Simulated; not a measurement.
# Ir4P2, r2SCAN: a self-consistent calculation at fixed positions

Program: an electronic-structure code (development build), plane waves with its own PAW datasets. The cell is a known structure type with other elements put in, at an estimated volume. It was generated, and needn't be a real material.

## Input

Lengths are in Å, energies in eV and positions fractional. Keys for the starting density, mixing and convergence are left out.

```yaml
crystal:
  lattice:
    - [0.0, 3.470991, 3.470991]
    - [3.470991, 0.0, 3.470991]
    - [3.470991, 3.470991, 0.0]
  atoms:
    - { symbol: Ir, position: [0.625, 0.625, 0.625] }
    - { symbol: Ir, position: [0.125, 0.625, 0.625] }
    - { symbol: Ir, position: [0.625, 0.625, 0.125] }
    - { symbol: Ir, position: [0.625, 0.125, 0.625] }
    - { symbol: P, position: [0.0, 0.0, 0.0] }
    - { symbol: P, position: [0.25, 0.25, 0.25] }
kpoints:
  mp_grid: { grid: [5, 5, 5], shift: [0.0, 0.0, 0.0] }
magnetization:
  spin_polarized: false
scf:
  occupations: { method: gaussian, width: 0.0146 }
  lower_state_search: "off"
hamiltonian:
  pseudopotentials: { kind: paw }
  xc: r2scan
basis:
  ecutwfc: 500
```

## Result

- Free energy: -49305.2441 eV per cell, -8217.5407 eV per atom (its zero depends on the PAW datasets)
- Energy extrapolated to zero smearing: -49305.2427 eV per cell
- Valence electrons: 78
- k-points at the start of the run: 10
- Spin: not polarised

Electrons near each atom are the smooth valence density's integral over a sphere (radii in Å: Ir 1.40, P 1.39). The spheres may overlap, only waves up to 11 Å⁻¹ are summed, and the values aren't ionic charges.

| Atom | Electrons |
|---|---|
| Ir 1 | 16.72 |
| Ir 2 | 16.72 |
| Ir 3 | 16.72 |
| Ir 4 | 16.72 |
| P 5 | 4.28 |
| P 6 | 4.28 |

Long-wave Fourier components of the smooth valence density, as its integral over the cell times exp(-iG·r), in electrons:

| h k l | d, Å | Re | Im |
|---|---|---|---|
| 0 0 1 | 4.008 | -14.9 | 14.9 |
| 0 1 0 | 4.008 | -14.9 | 14.9 |
| 1 0 0 | 4.008 | -14.9 | 14.9 |
| 1 1 1 | 4.008 | -14.9 | -14.9 |
| 0 1 -1 | 2.454 | 1.76 | 0.00 |
| 1 0 -1 | 2.454 | 1.76 | 0.00 |
| 1 1 2 | 2.454 | 1.76 | 0.00 |
| 1 -1 0 | 2.454 | 1.76 | 0.00 |
| 1 2 1 | 2.454 | 1.76 | 0.00 |
| 2 1 1 | 2.454 | 1.76 | 0.00 |
| 0 1 2 | 2.093 | 9.19 | 9.19 |
| 0 2 1 | 2.093 | 9.19 | 9.19 |
| 1 0 2 | 2.093 | 9.19 | 9.19 |
| 1 1 -1 | 2.093 | 9.19 | -9.19 |

This state isn't known to be the ground state.
